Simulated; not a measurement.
# Hg2La, a composed functional: a self-consistent calculation at fixed positions

Program: an electronic-structure code (development build), plane waves with its own PAW datasets. The cell is strained, with displaced atoms. It was generated, and needn't be a real material.

## Input

Lengths are in Å, energies in eV and positions fractional. Keys for the starting density, mixing and convergence are left out.

```yaml
crystal:
  lattice:
    - [4.982345, 0.00386, 0.00146]
    - [-2.48783, 4.313832, -0.001632]
    - [0.001074, -0.000766, 3.668814]
  atoms:
    - { symbol: Hg, position: [0.4022, 0.676866, 0.440988] }
    - { symbol: Hg, position: [0.643277, 0.329654, 0.535383] }
    - { symbol: La, position: [0.014244, 0.996951, 0.010715] }
kpoints:
  mp_grid: { grid: [4, 4, 5], shift: [0.5, 0.0, 0.5] }
magnetization:
  spin_polarized: false
scf:
  occupations: { method: fermi_dirac }
  lower_state_search: "off"
hamiltonian:
  pseudopotentials: { kind: paw }
  xc:
    exchange: { pbe: { weight: 1.0, kappa: 0.496, mu: 0.203 } }
    correlation: { pbe: { weight: 1.0, beta: 0.0653 } }
basis:
  ecutwfc: 420
```

## Result

- Free energy: -33771.5699 eV per cell, -11257.1900 eV per atom (its zero depends on the PAW datasets)
- Energy extrapolated to zero smearing: -33771.5297 eV per cell
- Valence electrons: 51
- k-points at the start of the run: 40
- Spin: not polarised

Electrons near each atom are the smooth valence density's integral over a sphere (radii in Å: Hg 1.40, La 1.40). The spheres may overlap, only waves up to 11 Å⁻¹ are summed, and the values aren't ionic charges.

| Atom | Electrons |
|---|---|
| Hg 1 | 18.73 |
| Hg 2 | 18.71 |
| La 3 | 8.19 |

Long-wave Fourier components of the smooth valence density, as its integral over the cell times exp(-iG·r), in electrons:

| h k l | d, Å | Re | Im |
|---|---|---|---|
| 1 0 0 | 4.318 | -16.2 | 2.69 |
| 0 1 0 | 4.316 | -8.12 | 0.42 |
| 1 -1 0 | 4.312 | -2.20 | 0.36 |
| 0 0 1 | 3.669 | -22.2 | -2.42 |
| 1 0 1 | 2.796 | 15.0 | -1.34 |
| 0 1 -1 | 2.796 | 7.67 | -0.10 |
| 1 0 -1 | 2.796 | 23.9 | -4.60 |
| 1 -1 1 | 2.795 | 16.1 | -1.22 |
| 0 1 1 | 2.795 | 19.9 | 0.71 |
| 1 -1 -1 | 2.793 | 2.98 | -0.04 |
| 1 1 0 | 2.493 | 22.1 | -3.38 |
| 2 -1 0 | 2.491 | 19.9 | -5.20 |
| 1 -2 0 | 2.490 | 22.9 | -2.42 |
| 2 0 0 | 2.159 | 2.81 | -0.62 |

This state isn't known to be the ground state.
